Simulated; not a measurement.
# Br8Co2Li2, PBE +U: a self-consistent calculation at fixed positions

Program: an electronic-structure code (development build), plane waves with its own PAW datasets. The cell is a known structure type with other elements put in, at an estimated volume. It was generated, and needn't be a real material.

## Input

Lengths are in Å, energies in eV and positions fractional. Keys for the starting density, mixing and convergence are left out.

```yaml
crystal:
  lattice:
    - [10.358256, 0.0, 5.497051]
    - [0.0, 3.939989, 0.0]
    - [-3.368595, 0.0, 5.497051]
  atoms:
    - { symbol: Br, position: [0.11787, 0.985, 0.3111] }
    - { symbol: Br, position: [0.38213, 0.485, 0.1889] }
    - { symbol: Br, position: [0.88213, 0.015, 0.6889] }
    - { symbol: Br, position: [0.61787, 0.515, 0.8111] }
    - { symbol: Co, position: [0.0, 0.0, 0.0] }
    - { symbol: Co, position: [0.5, 0.5, 0.5] }
    - { symbol: Br, position: [0.13962, 0.33611, 0.83702] }
    - { symbol: Br, position: [0.36038, 0.83611, 0.66298] }
    - { symbol: Br, position: [0.86038, 0.66389, 0.16298] }
    - { symbol: Br, position: [0.63962, 0.16389, 0.33702] }
    - { symbol: Li, position: [0.0, 0.5, 0.5] }
    - { symbol: Li, position: [0.5, 0.0, 0.0] }
kpoints:
  mp_grid: { grid: [2, 5, 3], shift: [0.5, 0.0, 0.0] }
magnetization:
  spin_polarized: false
scf:
  occupations: { method: fermi_dirac }
  lower_state_search: "off"
hamiltonian:
  pseudopotentials: { kind: paw }
  xc: pbe
  hubbard:
    projectors: all-electron-ortho-atomic
    sites: [{ species: Co, l: d, u_eff: 4.47 }]
basis:
  ecutwfc: 420
```

## Result

- Free energy: -32928.3787 eV per cell, -2744.0316 eV per atom (its zero depends on the PAW datasets)
- Energy extrapolated to zero smearing: -32928.2649 eV per cell
- Valence electrons: 96
- k-points at the start of the run: 9
- Spin: not polarised

Electrons near each atom are the smooth valence density's integral over a sphere (radii in Å: Br 1.40, Co 1.39, Li 1.40). The spheres may overlap, only waves up to 11 Å⁻¹ are summed, and the values aren't ionic charges.

| Atom | Electrons |
|---|---|
| Br 1 | 6.08 |
| Br 2 | 6.08 |
| Br 3 | 6.08 |
| Br 4 | 6.08 |
| Co 5 | 16.41 |
| Co 6 | 16.41 |
| Br 7 | 6.02 |
| Br 8 | 6.02 |
| Br 9 | 6.02 |
| Br 10 | 6.02 |
| Li 11 | 2.59 |
| Li 12 | 2.59 |

Eigenvalues of the Hubbard occupation matrices (for one spin):

- Co 5 3d: 0.31 0.51 0.99 0.99 0.99
- Co 6 3d: 0.31 0.51 0.99 0.99 0.99

Long-wave Fourier components of the smooth valence density, as its integral over the cell times exp(-iG·r), in electrons:

| h k l | d, Å | Re | Im |
|---|---|---|---|
| 2 0 0 | 5.852 | 33.6 | 0.00 |
| 1 0 -1 | 5.792 | 26.5 | 0.00 |
| 1 0 1 | 5.497 | 27.2 | 0.00 |
| 1 1 0 | 3.734 | 29.8 | 0.00 |
| 1 -1 0 | 3.734 | 29.8 | 0.00 |
| 3 0 -1 | 3.432 | 23.7 | 0.00 |
| 0 1 1 | 3.360 | 21.4 | 0.00 |
| 0 1 -1 | 3.360 | 21.4 | 0.00 |
| 2 1 0 | 3.268 | -9.98 | 0.00 |
| 2 -1 0 | 3.268 | 9.98 | 0.00 |
| 1 1 -1 | 3.258 | -11.9 | 0.00 |
| 1 -1 -1 | 3.258 | 11.9 | 0.00 |
| 3 0 1 | 3.248 | 14.8 | 0.00 |
| 0 0 2 | 3.217 | 14.2 | 0.00 |

This state isn't known to be the ground state.
